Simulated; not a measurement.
# Au12Pr2, PBE: a self-consistent calculation at fixed positions

Program: an electronic-structure code (development build), plane waves with its own PAW datasets. The cell is strained, with displaced atoms. It was generated, and needn't be a real material.

## Input

Lengths are in Å, energies in eV and positions fractional. Keys for the starting density, mixing and convergence are left out.

```yaml
crystal:
  lattice:
    - [3.921019, 3.914978, -0.022026]
    - [3.890737, -3.884617, -0.020345]
    - [1.681308, 0.008282, -9.026966]
  atoms:
    - { symbol: Au, position: [0.841657, 0.960605, 0.635596] }
    - { symbol: Au, position: [0.038003, 0.156125, 0.860385] }
    - { symbol: Au, position: [0.15063, 0.048306, 0.366627] }
    - { symbol: Au, position: [0.971225, 0.836903, 0.133809] }
    - { symbol: Au, position: [0.549866, 0.169068, 0.877072] }
    - { symbol: Au, position: [0.838576, 0.456833, 0.627337] }
    - { symbol: Au, position: [0.458234, 0.834098, 0.129584] }
    - { symbol: Au, position: [0.161295, 0.546445, 0.380006] }
    - { symbol: Pr, position: [0.308742, 0.682767, 0.75305] }
    - { symbol: Pr, position: [0.674067, 0.309678, 0.254882] }
    - { symbol: Au, position: [0.389353, 0.214978, 0.58576] }
    - { symbol: Au, position: [0.77837, 0.624157, 0.917523] }
    - { symbol: Au, position: [0.61744, 0.779295, 0.415598] }
    - { symbol: Au, position: [0.220658, 0.37454, 0.084289] }
kpoints:
  mp_grid: { grid: [4, 4, 2], shift: [0.5, 0.0, 0.0] }
magnetization:
  spin_polarized: false
scf:
  occupations: { method: fermi_dirac }
  lower_state_search: "off"
hamiltonian:
  pseudopotentials: { kind: paw }
  xc: pbe
basis:
  ecutwfc: 420
```

## Result

- Free energy: -171665.5011 eV per cell, -12261.8215 eV per atom (its zero depends on the PAW datasets)
- Energy extrapolated to zero smearing: -171664.9661 eV per cell
- Valence electrons: 254
- k-points at the start of the run: 16
- Spin: not polarised

Electrons near each atom are the smooth valence density's integral over a sphere (radii in Å: Au 1.40, Pr 1.40). The spheres may overlap, only waves up to 11 Å⁻¹ are summed, and the values aren't ionic charges.

| Atom | Electrons |
|---|---|
| Au 1 | 17.90 |
| Au 2 | 17.90 |
| Au 3 | 17.89 |
| Au 4 | 17.88 |
| Au 5 | 17.89 |
| Au 6 | 17.91 |
| Au 7 | 17.89 |
| Au 8 | 17.89 |
| Pr 9 | 10.35 |
| Pr 10 | 10.35 |
| Au 11 | 17.84 |
| Au 12 | 17.85 |
| Au 13 | 17.84 |
| Au 14 | 17.83 |

Long-wave Fourier components of the smooth valence density, as its integral over the cell times exp(-iG·r), in electrons:

| h k l | d, Å | Re | Im |
|---|---|---|---|
| 0 0 1 | 9.018 | -0.72 | 0.61 |
| 1 0 0 | 5.490 | 9.57 | 0.43 |
| 0 1 0 | 5.449 | 9.61 | -0.49 |
| 1 0 1 | 4.999 | -27.2 | 0.89 |
| 0 1 1 | 4.966 | 25.8 | 0.53 |
| 0 0 2 | 4.509 | 4.63 | 0.45 |
| 1 0 -1 | 4.431 | 27.8 | -1.45 |
| 0 1 -1 | 4.410 | -27.6 | 0.58 |
| 1 -1 0 | 3.900 | 19.7 | -0.67 |
| 1 1 0 | 3.836 | -25.8 | 1.29 |
| 1 1 1 | 3.797 | -0.27 | 1.03 |
| 1 0 2 | 3.741 | -2.35 | 0.61 |
| 0 1 2 | 3.727 | -1.15 | 0.09 |
| 1 -1 1 | 3.580 | 12.5 | -1.70 |

This state isn't known to be the ground state.
